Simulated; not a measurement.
# Ge2F6RhCa, PBE: a self-consistent calculation at fixed positions

Program: an electronic-structure code (development build), plane waves with its own PAW datasets. The cell is a known structure type with other elements put in, at an estimated volume. It was generated, and needn't be a real material.

## Input

Lengths are in Å, energies in eV and positions fractional. Keys for the starting density, mixing and convergence are left out.

```yaml
crystal:
  lattice:
    - [0.0, 3.857966, 3.857966]
    - [3.857966, 0.0, 3.857966]
    - [3.857966, 3.857966, 0.0]
  atoms:
    - { symbol: Ge, position: [0.25, 0.25, 0.25] }
    - { symbol: Ge, position: [0.75, 0.75, 0.75] }
    - { symbol: F, position: [0.762, 0.238, 0.238] }
    - { symbol: F, position: [0.238, 0.762, 0.238] }
    - { symbol: F, position: [0.238, 0.762, 0.762] }
    - { symbol: F, position: [0.762, 0.238, 0.762] }
    - { symbol: F, position: [0.238, 0.238, 0.762] }
    - { symbol: F, position: [0.762, 0.762, 0.238] }
    - { symbol: Rh, position: [0.0, 0.0, 0.0] }
    - { symbol: Ca, position: [0.5, 0.5, 0.5] }
kpoints:
  mp_grid: { grid: [4, 4, 4], shift: [0.0, 0.0, 0.0] }
magnetization:
  spin_polarized: false
scf:
  occupations: { method: fermi_dirac }
  lower_state_search: "off"
hamiltonian:
  pseudopotentials: { kind: paw }
  xc: pbe
basis:
  ecutwfc: 420
```

## Result

- Free energy: -21653.4135 eV per cell, -2165.3414 eV per atom (its zero depends on the PAW datasets)
- Energy extrapolated to zero smearing: -21653.3516 eV per cell
- Valence electrons: 97
- k-points at the start of the run: 8
- Spin: not polarised

Electrons near each atom are the smooth valence density's integral over a sphere (radii in Å: Ge 1.40, F 0.96, Rh 1.40, Ca 1.40). The spheres may overlap, only waves up to 11 Å⁻¹ are summed, and the values aren't ionic charges.

| Atom | Electrons |
|---|---|
| Ge 1 | 12.50 |
| Ge 2 | 12.50 |
| F 3 | 6.84 |
| F 4 | 6.84 |
| F 5 | 6.84 |
| F 6 | 6.84 |
| F 7 | 6.84 |
| F 8 | 6.84 |
| Rh 9 | 18.12 |
| Ca 10 | 9.44 |

Long-wave Fourier components of the smooth valence density, as its integral over the cell times exp(-iG·r), in electrons:

| h k l | d, Å | Re | Im |
|---|---|---|---|
| 0 1 0 | 4.455 | 8.79 | 0.00 |
| 1 0 0 | 4.455 | 8.79 | 0.00 |
| 1 1 1 | 4.455 | 8.79 | 0.00 |
| 0 0 1 | 4.455 | 8.79 | 0.00 |
| 0 1 1 | 3.858 | 9.73 | 0.00 |
| 1 0 1 | 3.858 | 9.73 | 0.00 |
| 1 1 0 | 3.858 | 9.73 | 0.00 |
| 1 1 2 | 2.728 | 23.0 | 0.00 |
| 1 2 1 | 2.728 | 23.0 | 0.00 |
| 1 -1 0 | 2.728 | 23.0 | 0.00 |
| 2 1 1 | 2.728 | 23.0 | 0.00 |
| 0 1 -1 | 2.728 | 23.0 | 0.00 |
| 1 0 -1 | 2.728 | 23.0 | 0.00 |
| 0 1 2 | 2.326 | 3.17 | 0.00 |

This state isn't known to be the ground state.
